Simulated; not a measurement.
# Au8I4O4, r2SCAN: a self-consistent calculation at fixed positions

Program: an electronic-structure code (development build), plane waves with its own PAW datasets. The cell is a known structure type with other elements put in, at an estimated volume, with no exact symmetry. It was generated, and needn't be a real material.

## Input

Lengths are in Å, energies in eV and positions fractional. Keys for the starting density, mixing and convergence are left out.

```yaml
crystal:
  lattice:
    - [0.00931366, 6.47399002, 0.00063978]
    - [8.16445715, -3.22525212, -0.01835443]
    - [1.26512548, 0.00119769, -6.098929]
  atoms:
    - { symbol: Au, position: [0.786057, 0.860047, 0.781947] }
    - { symbol: Au, position: [0.909336, 0.151579, 0.69533] }
    - { symbol: Au, position: [0.239986, 0.174986, 0.19804] }
    - { symbol: Au, position: [0.093316, 0.848212, 0.324569] }
    - { symbol: Au, position: [0.359908, 0.49833, 0.772368] }
    - { symbol: Au, position: [0.850823, 0.487212, 0.735648] }
    - { symbol: Au, position: [0.643991, 0.519779, 0.20419] }
    - { symbol: Au, position: [0.122113, 0.498267, 0.284303] }
    - { symbol: I, position: [0.452177, 0.24542, 0.662191] }
    - { symbol: I, position: [0.186235, 0.754884, 0.833822] }
    - { symbol: I, position: [0.546445, 0.767582, 0.326654] }
    - { symbol: I, position: [0.781201, 0.221518, 0.157832] }
    - { symbol: O, position: [0.655624, 0.618421, 0.816488] }
    - { symbol: O, position: [0.062998, 0.41923, 0.693858] }
    - { symbol: O, position: [0.342337, 0.382618, 0.176073] }
    - { symbol: O, position: [0.937941, 0.58647, 0.362262] }
kpoints:
  mp_grid: { grid: [3, 3, 3], shift: [0.5, 0.5, 0.0] }
magnetization:
  spin_polarized: false
scf:
  occupations: { method: fermi_dirac }
  lower_state_search: "off"
hamiltonian:
  pseudopotentials: { kind: paw }
  xc: r2scan
basis:
  ecutwfc: 500
```

## Result

- Free energy: -137672.4923 eV per cell, -8604.5308 eV per atom (its zero depends on the PAW datasets)
- Energy extrapolated to zero smearing: -137672.3282 eV per cell
- Valence electrons: 244
- k-points at the start of the run: 14
- Spin: not polarised

Electrons near each atom are the smooth valence density's integral over a sphere (radii in Å: Au 1.40, I 1.40, O 0.95). The spheres may overlap, only waves up to 11 Å⁻¹ are summed, and the values aren't ionic charges.

| Atom | Electrons |
|---|---|
| Au 1 | 18.14 |
| Au 2 | 17.96 |
| Au 3 | 18.57 |
| Au 4 | 17.81 |
| Au 5 | 18.40 |
| Au 6 | 18.53 |
| Au 7 | 18.10 |
| Au 8 | 18.34 |
| I 9 | 15.07 |
| I 10 | 15.05 |
| I 11 | 15.05 |
| I 12 | 15.01 |
| O 13 | 5.84 |
| O 14 | 6.01 |
| O 15 | 6.04 |
| O 16 | 5.88 |

Long-wave Fourier components of the smooth valence density, as its integral over the cell times exp(-iG·r), in electrons:

| h k l | d, Å | Re | Im |
|---|---|---|---|
| 0 1 0 | 7.995 | -43.2 | -1.35 |
| 0 0 1 | 6.096 | -2.36 | 3.18 |
| 1 0 0 | 6.007 | 18.4 | 2.23 |
| 1 -1 0 | 5.995 | 15.1 | 0.54 |
| 0 1 1 | 5.413 | -2.82 | -4.55 |
| 1 0 1 | 4.453 | -26.9 | 6.86 |
| 1 -1 -1 | 4.449 | 19.8 | -0.28 |
| 0 1 -1 | 4.429 | -2.87 | -2.55 |
| 1 0 -1 | 4.123 | 12.5 | -1.85 |
| 1 1 0 | 4.121 | 7.98 | 5.26 |
| 1 -1 1 | 4.119 | -7.58 | 1.14 |
| 1 -2 0 | 4.109 | 6.05 | 3.96 |
| 0 2 0 | 3.998 | -6.37 | 0.08 |
| 0 2 1 | 3.710 | -5.37 | 0.99 |

This state isn't known to be the ground state.
